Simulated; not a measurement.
# Sr2SiTaO6, PBEsol: a self-consistent calculation at fixed positions

Program: an electronic-structure code (development build), plane waves with its own PAW datasets. The cell is a known structure type with other elements put in, at an estimated volume. It was generated, and needn't be a real material.

## Input

Lengths are in Å, energies in eV and positions fractional. Keys for the starting density, mixing and convergence are left out.

```yaml
crystal:
  lattice:
    - [0.0, 5.635433, 0.0]
    - [5.635433, 0.0, 0.0]
    - [2.817716, 2.817716, -3.989954]
  atoms:
    - { symbol: Sr, position: [0.75, 0.25, 0.5] }
    - { symbol: Sr, position: [0.25, 0.75, 0.5] }
    - { symbol: Si, position: [0.0, 0.0, 0.0] }
    - { symbol: Ta, position: [0.5, 0.5, 0.0] }
    - { symbol: O, position: [0.2499, 0.2499, 0.5002] }
    - { symbol: O, position: [0.7501, 0.7501, 0.4998] }
    - { symbol: O, position: [0.2327, 0.2671, 0.0] }
    - { symbol: O, position: [0.2671, 0.7673, 0.0] }
    - { symbol: O, position: [0.7673, 0.7329, 0.0] }
    - { symbol: O, position: [0.7329, 0.2327, 0.0] }
kpoints:
  mp_grid: { grid: [4, 4, 5], shift: [0.5, 0.5, 0.5] }
magnetization:
  spin_polarized: false
scf:
  occupations: { method: fermi_dirac }
  lower_state_search: "off"
hamiltonian:
  pseudopotentials: { kind: paw }
  xc: pbesol
basis:
  ecutwfc: 420
```

## Result

- Free energy: -20789.3013 eV per cell, -2078.9301 eV per atom (its zero depends on the PAW datasets)
- Energy extrapolated to zero smearing: -20789.2318 eV per cell
- Valence electrons: 73
- k-points at the start of the run: 40
- Spin: not polarised

Electrons near each atom are the smooth valence density's integral over a sphere (radii in Å: Sr 1.40, Si 1.40, Ta 1.40, O 0.95). The spheres may overlap, only waves up to 11 Å⁻¹ are summed, and the values aren't ionic charges.

| Atom | Electrons |
|---|---|
| Sr 1 | 8.04 |
| Sr 2 | 8.04 |
| Si 3 | 3.95 |
| Ta 4 | 11.99 |
| O 5 | 5.71 |
| O 6 | 5.71 |
| O 7 | 5.71 |
| O 8 | 5.71 |
| O 9 | 5.71 |
| O 10 | 5.71 |

Long-wave Fourier components of the smooth valence density, as its integral over the cell times exp(-iG·r), in electrons:

| h k l | d, Å | Re | Im |
|---|---|---|---|
| 0 1 0 | 4.603 | -7.14 | 0.00 |
| 0 1 1 | 4.603 | -7.14 | 0.00 |
| 1 0 0 | 4.603 | -7.14 | 0.00 |
| 1 0 1 | 4.603 | -7.14 | 0.00 |
| 0 0 1 | 3.990 | 8.19 | 0.00 |
| 1 -1 0 | 3.985 | 7.92 | 0.00 |
| 1 1 1 | 3.985 | 7.92 | 0.00 |
| 1 1 0 | 2.820 | 6.45 | 0.00 |
| 1 1 2 | 2.820 | 6.45 | 0.00 |
| 1 -1 1 | 2.820 | 6.45 | 0.00 |
| 1 -1 -1 | 2.820 | 6.45 | 0.00 |
| 0 2 1 | 2.818 | 7.06 | 0.00 |
| 2 0 1 | 2.818 | 7.06 | 0.00 |
| 0 1 2 | 2.405 | -4.48 | 0.00 |

This state isn't known to be the ground state.
